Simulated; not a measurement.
# LuNaS2Se, r2SCANh: a self-consistent calculation at fixed positions

Program: an electronic-structure code (development build), plane waves with its own PAW datasets. The cell is a crystal's, with a point defect. It was generated, and needn't be a real material.

## Input

Lengths are in Å, energies in eV and positions fractional. Keys for the starting density, mixing and convergence are left out.

```yaml
crystal:
  lattice:
    - [4.180937, 0.058615, -0.079509]
    - [-2.039707, 3.716401, 0.058757]
    - [-0.169049, -2.459821, 6.935522]
  atoms:
    - { symbol: Lu, position: [0.483965, 0.011831, 0.490091] }
    - { symbol: Na, position: [0.991222, 0.008036, 0.996336] }
    - { symbol: S, position: [0.22955, 0.483446, 0.714081] }
    - { symbol: S, position: [0.751742, 0.489094, 0.272441] }
    - { symbol: Se, position: [0.469161, 0.946487, 0.879981] }
kpoints:
  mp_grid: { grid: [3, 3, 2], shift: [0, 0, 0] }
magnetization:
  spin_polarized: false
scf:
  occupations: { method: fermi_dirac, width: 0.0297 }
hamiltonian:
  pseudopotentials: { kind: paw }
  xc: r2scanh
basis:
  ecutwfc: 500
```

## Result

The hybrid ran on the mesh above. Its free energy and density were then corrected to a 5×5×3 mesh, by adding the change that an r2SCAN run showed between the two meshes.

- Free energy: -23521.0117 eV per cell, -4704.2023 eV per atom (its zero depends on the PAW datasets)
- Valence electrons: 62
- k-points at the start of the run: 10
- Spin: not polarised

Electrons near each atom are the smooth valence density's integral over a sphere (radii in Å: Lu 1.40, Na 1.40, S 1.32, Se 1.40). The spheres may overlap, only waves up to 11 Å⁻¹ are summed, and the values aren't ionic charges.

| Atom | Electrons |
|---|---|
| Lu 1 | 22.63 |
| Na 2 | 8.84 |
| S 3 | 6.31 |
| S 4 | 5.32 |
| Se 5 | 16.13 |

Long-wave Fourier components of the smooth valence density, as its integral over the cell times exp(-iG·r), in electrons:

| h k l | d, Å | Re | Im |
|---|---|---|---|
| 0 0 1 | 6.944 | -5.56 | 8.73 |
| 0 1 -1 | 3.678 | 0.82 | -2.98 |
| 1 0 0 | 3.618 | -23.1 | -3.73 |
| 1 -1 0 | 3.576 | -23.7 | -0.87 |
| 0 1 0 | 3.536 | 30.3 | 1.48 |
| 1 0 -1 | 3.512 | 8.75 | 7.21 |
| 0 0 2 | 3.472 | 19.9 | 14.0 |
| 1 -1 1 | 3.367 | 8.86 | -1.62 |
| 0 1 -2 | 3.024 | 32.8 | -14.1 |
| 1 -1 -1 | 3.020 | 22.2 | 10.8 |
| 1 0 1 | 2.972 | 22.1 | -5.08 |
| 1 0 -2 | 2.804 | -11.2 | 10.4 |
| 0 1 1 | 2.801 | -3.67 | 9.56 |
| 1 -1 2 | 2.676 | -9.32 | -13.5 |

This state isn't known to be the ground state.
